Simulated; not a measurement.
# CO, a composed functional: a self-consistent calculation at fixed positions

Program: an electronic-structure code (development build), plane waves with its own PAW datasets. The system is an isolated atom, molecule or cluster in a periodic box.

## Input

Lengths are in Å, energies in eV and positions fractional. Keys for the starting density, mixing and convergence are left out.

```yaml
crystal:
  lattice:
    - [12.4254, 0.0, 0.0]
    - [0.0, 11.70484, 0.0]
    - [0.0, 0.0, 11.991578]
  atoms:
    - { symbol: C, position: [0.468393025, 0.527157304, 0.470048811], spin: 2.0 }
    - { symbol: O, position: [0.531606975, 0.472842696, 0.529951189], spin: 0.0 }
kpoints:
  mp_grid: { grid: [1, 1, 1], shift: [0.0, 0.0, 0.0] }
magnetization:
  spin_polarized: true
scf:
  occupations: { method: fermi_dirac }
hamiltonian:
  pseudopotentials: { kind: paw }
  xc: { exchange: { rpbe: 0.67, rpw86: 0.33 }, correlation: lyp }
basis:
  ecutwfc: 420
```

## Result

- Free energy: -822.6638 eV per cell, -411.3319 eV per atom (its zero depends on the PAW datasets)
- Energy extrapolated to zero smearing: -822.6638 eV per cell
- Valence electrons: 10
- k-points at the start of the run: 1
- Spin: collinear, with every site's spin moment under 0.01 μB

Electrons near each atom are the smooth valence density's integral over a sphere (radii in Å: C 1.06, O 0.95). The spheres may overlap, only waves up to 11 Å⁻¹ are summed, and the values aren't ionic charges.

| Atom | Electrons |
|---|---|
| C 1 | 4.14 |
| O 2 | 5.77 |

Long-wave Fourier components of the smooth valence density, as its integral over the cell times exp(-iG·r), in electrons:

| h k l | d, Å | Re | Im |
|---|---|---|---|
| 1 0 0 | 12.425 | -9.51 | 0.41 |
| 0 0 1 | 11.992 | -9.52 | 0.39 |
| 0 1 0 | 11.705 | -9.54 | -0.35 |
| 1 0 1 | 8.629 | 8.68 | -0.80 |
| 1 0 -1 | 8.629 | 9.44 | -0.02 |
| 1 1 0 | 8.520 | 9.43 | -0.06 |
| 1 -1 0 | 8.520 | 8.74 | -0.77 |
| 0 1 1 | 8.376 | 9.41 | -0.04 |
| 0 1 -1 | 8.376 | 8.75 | 0.74 |
| 1 1 1 | 6.945 | -8.92 | 0.45 |
| 1 1 -1 | 6.945 | -9.03 | -0.33 |
| 1 -1 1 | 6.945 | -7.65 | 1.15 |
| 1 -1 -1 | 6.945 | -8.99 | 0.38 |
| 2 0 0 | 6.213 | 8.20 | -0.82 |

This state isn't known to be the ground state.
